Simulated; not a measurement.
# CdCl2, HSE06: a self-consistent calculation at fixed positions

Program: an electronic-structure code (development build), plane waves with its own PAW datasets. The cell matches entry 9009125 of the Crystallography Open Database, at 1.000 times its volume per atom.

## Input

Lengths are in Å, energies in eV and positions fractional. Keys for the starting density, mixing and convergence are left out.

```yaml
crystal:
  lattice:
    - [1.92496288, 1.11137857, 5.81988776]
    - [-1.92496288, 1.11137857, 5.81988776]
    - [0.0, -2.22275713, 5.81988776]
  atoms:
    - { symbol: Cd, position: [0.0, 0.0, 0.0] }
    - { symbol: Cl, position: [0.25, 0.25, 0.25] }
    - { symbol: Cl, position: [0.75, 0.75, 0.75] }
kpoints:
  mp_grid: { grid: [2, 2, 2], shift: [0, 0, 0] }
magnetization:
  spin_polarized: false
scf:
  occupations: { method: fermi_dirac, width: 0.0147 }
hamiltonian:
  pseudopotentials: { kind: paw }
  xc: hse06
basis:
  ecutwfc: 420
```

## Result

The hybrid ran on the mesh above. Its free energy and density were then corrected to a 6×6×6 mesh, by adding the change that a PBE run showed between the two meshes.

- Free energy: -10421.9725 eV per cell, -3473.9908 eV per atom (its zero depends on the PAW datasets)
- Valence electrons: 34
- k-points at the start of the run: 4
- Spin: not polarised

Electrons near each atom are the smooth valence density's integral over a sphere (radii in Å: Cd 1.40, Cl 1.28). The spheres may overlap, only waves up to 11 Å⁻¹ are summed, and the values aren't ionic charges.

| Atom | Electrons |
|---|---|
| Cd 1 | 18.54 |
| Cl 2 | 6.23 |
| Cl 3 | 6.23 |

Long-wave Fourier components of the smooth valence density, as its integral over the cell times exp(-iG·r), in electrons:

| h k l | d, Å | Re | Im |
|---|---|---|---|
| 1 1 1 | 5.820 | 17.5 | 0.00 |
| 0 1 0 | 3.275 | 14.1 | 0.00 |
| 1 0 0 | 3.275 | 14.1 | 0.00 |
| 0 0 1 | 3.275 | 14.1 | 0.00 |
| 1 1 0 | 3.115 | 6.34 | 0.00 |
| 0 1 1 | 3.115 | 6.34 | 0.00 |
| 1 0 1 | 3.115 | 6.34 | 0.00 |
| 2 2 2 | 2.910 | 6.51 | 0.00 |
| 1 2 1 | 2.650 | 18.1 | 0.00 |
| 2 1 1 | 2.650 | 18.1 | 0.00 |
| 1 1 2 | 2.650 | 18.1 | 0.00 |
| 2 2 1 | 2.411 | 11.3 | 0.00 |
| 1 2 2 | 2.411 | 11.3 | 0.00 |
| 2 1 2 | 2.411 | 11.3 | 0.00 |

This state isn't known to be the ground state.
